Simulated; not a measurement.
# Hg8O4Cl4, PBE: a self-consistent calculation at fixed positions

Program: an electronic-structure code (development build), plane waves with its own PAW datasets. The cell is disordered. It was generated, and needn't be a real material.

## Input

Lengths are in Å, energies in eV and positions fractional. Keys for the starting density, mixing and convergence are left out.

```yaml
crystal:
  lattice:
    - [7.647609, -1.321295, -0.226863]
    - [0.526652, 7.092596, 0.177781]
    - [-0.903037, -0.402845, 6.677789]
  atoms:
    - { symbol: Hg, position: [0.078412, 0.706247, 0.354824] }
    - { symbol: Hg, position: [0.649803, 0.270985, 0.668488] }
    - { symbol: Hg, position: [0.477221, 0.217933, 0.207688] }
    - { symbol: Hg, position: [0.653386, 0.733019, 0.09619] }
    - { symbol: O, position: [0.762946, 0.064499, 0.968411] }
    - { symbol: O, position: [0.678165, 0.558763, 0.437306] }
    - { symbol: O, position: [0.778781, 0.06608, 0.290808] }
    - { symbol: O, position: [0.409733, 0.631362, 0.414843] }
    - { symbol: Cl, position: [0.005666, 0.358631, 0.558074] }
    - { symbol: Cl, position: [0.823819, 0.387411, 0.190917] }
    - { symbol: Cl, position: [0.178532, 0.106986, 0.397154] }
    - { symbol: Cl, position: [0.489883, 0.873884, 0.697661] }
    - { symbol: Hg, position: [0.85848, 0.917388, 0.633241] }
    - { symbol: Hg, position: [0.34937, 0.495423, 0.797818] }
    - { symbol: Hg, position: [0.096556, 0.189631, 0.968591] }
    - { symbol: Hg, position: [0.975241, 0.598653, 0.897383] }
kpoints:
  mp_grid: { grid: [3, 3, 3], shift: [0.5, 0.5, 0.5] }
magnetization:
  spin_polarized: false
scf:
  occupations: { method: fermi_dirac }
  lower_state_search: "off"
hamiltonian:
  pseudopotentials: { kind: paw }
  xc: pbe
basis:
  ecutwfc: 420
```

## Result

- Free energy: -117078.6742 eV per cell, -7317.4171 eV per atom (its zero depends on the PAW datasets)
- Energy extrapolated to zero smearing: -117078.4987 eV per cell
- Valence electrons: 212
- k-points at the start of the run: 14
- Spin: not polarised

Electrons near each atom are the smooth valence density's integral over a sphere (radii in Å: Hg 1.40, O 0.95, Cl 1.28). The spheres may overlap, only waves up to 11 Å⁻¹ are summed, and the values aren't ionic charges.

| Atom | Electrons |
|---|---|
| Hg 1 | 18.37 |
| Hg 2 | 18.35 |
| Hg 3 | 18.32 |
| Hg 4 | 18.30 |
| O 5 | 5.27 |
| O 6 | 5.24 |
| O 7 | 5.27 |
| O 8 | 5.21 |
| Cl 9 | 6.14 |
| Cl 10 | 6.07 |
| Cl 11 | 6.09 |
| Cl 12 | 6.03 |
| Hg 13 | 18.36 |
| Hg 14 | 18.41 |
| Hg 15 | 18.39 |
| Hg 16 | 18.47 |

Long-wave Fourier components of the smooth valence density, as its integral over the cell times exp(-iG·r), in electrons:

| h k l | d, Å | Re | Im |
|---|---|---|---|
| 1 0 0 | 7.633 | 10.4 | 23.1 |
| 0 1 0 | 7.068 | -14.1 | -4.62 |
| 0 0 1 | 6.662 | 8.53 | 7.85 |
| 1 -1 0 | 5.482 | 12.4 | 0.22 |
| 1 0 -1 | 5.458 | 4.76 | -10.8 |
| 0 1 -1 | 5.000 | -13.4 | 0.77 |
| 1 1 0 | 4.933 | -2.38 | 33.7 |
| 0 1 1 | 4.708 | -1.53 | -16.8 |
| 1 0 1 | 4.671 | -0.01 | 4.49 |
| 1 -1 -1 | 4.375 | 37.5 | 9.12 |
| 1 1 -1 | 4.266 | -18.1 | -29.3 |
| 1 -1 1 | 4.104 | -10.3 | 15.6 |
| 2 0 0 | 3.817 | 17.0 | -13.2 |
| 1 1 1 | 3.719 | -41.1 | -4.31 |

This state isn't known to be the ground state.
